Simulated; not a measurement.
# Sn2S2Re3, RPBE: a self-consistent calculation at fixed positions

Program: an electronic-structure code (development build), plane waves with its own PAW datasets. The cell is a known structure type with other elements put in, at an estimated volume. It was generated, and needn't be a real material.

## Input

Lengths are in Å, energies in eV and positions fractional. Keys for the starting density, mixing and convergence are left out.

```yaml
crystal:
  lattice:
    - [5.51763578, 0.0, 0.0]
    - [2.70191599, 4.81081923, 0.0]
    - [2.70191599, 1.58139909, 4.54347305]
  atoms:
    - { symbol: Sn, position: [0.5, 0.5, 0.5] }
    - { symbol: S, position: [0.215, 0.215, 0.215] }
    - { symbol: S, position: [0.785, 0.785, 0.785] }
    - { symbol: Sn, position: [0.0, 0.0, 0.0] }
    - { symbol: Re, position: [0.0, 0.5, 0.5], spin: 2, spin_axis: [0.48969, 0.28661, 0.82345] }
    - { symbol: Re, position: [0.5, 0.0, 0.5], spin: -2, spin_axis: [0.48969, 0.28661, 0.82345] }
    - { symbol: Re, position: [0.5, 0.5, 0.0], spin: 2, spin_axis: [0.48969, 0.28661, 0.82345] }
kpoints:
  mp_grid: { grid: [4, 4, 4], shift: [0.5, 0.5, 0.5] }
magnetization:
  noncollinear: true
  spin_orbit: false
scf:
  occupations: { method: fermi_dirac }
hamiltonian:
  pseudopotentials: { kind: paw }
  xc: rpbe
basis:
  ecutwfc: 420
```

## Result

- Free energy: -46517.3247 eV per cell, -6645.3321 eV per atom (its zero depends on the PAW datasets)
- Energy extrapolated to zero smearing: -46517.1953 eV per cell
- Valence electrons: 85
- k-points at the start of the run: 20
- Spin: spinor wavefunctions, with every site's spin moment under 0.01 μB

Electrons near each atom are the smooth valence density's integral over a sphere (radii in Å: Sn 1.40, S 1.32, Re 1.40). The spheres may overlap, only waves up to 11 Å⁻¹ are summed, and the values aren't ionic charges.

| Atom | Electrons |
|---|---|
| Sn 1 | 12.46 |
| S 2 | 5.92 |
| S 3 | 5.92 |
| Sn 4 | 12.43 |
| Re 5 | 14.10 |
| Re 6 | 14.10 |
| Re 7 | 14.10 |

Long-wave Fourier components of the smooth valence density, as its integral over the cell times exp(-iG·r), in electrons:

| h k l | d, Å | Re | Im |
|---|---|---|---|
| 0 1 0 | 4.543 | -9.57 | 0.00 |
| 0 0 1 | 4.543 | -9.57 | 0.00 |
| 1 0 0 | 4.543 | -9.57 | 0.00 |
| 1 1 1 | 4.482 | 28.7 | 0.00 |
| 1 0 1 | 3.921 | 2.72 | 0.00 |
| 0 1 1 | 3.921 | 2.72 | 0.00 |
| 1 1 0 | 3.921 | 2.72 | 0.00 |
| 0 1 -1 | 2.787 | 12.1 | 0.00 |
| 1 -1 0 | 2.787 | 12.1 | 0.00 |
| 1 0 -1 | 2.787 | 12.1 | 0.00 |
| 1 2 1 | 2.759 | 10.4 | 0.00 |
| 2 1 1 | 2.759 | 10.4 | 0.00 |
| 1 1 2 | 2.759 | 10.4 | 0.00 |
| 1 -1 1 | 2.376 | 19.0 | 0.00 |

This state isn't known to be the ground state.
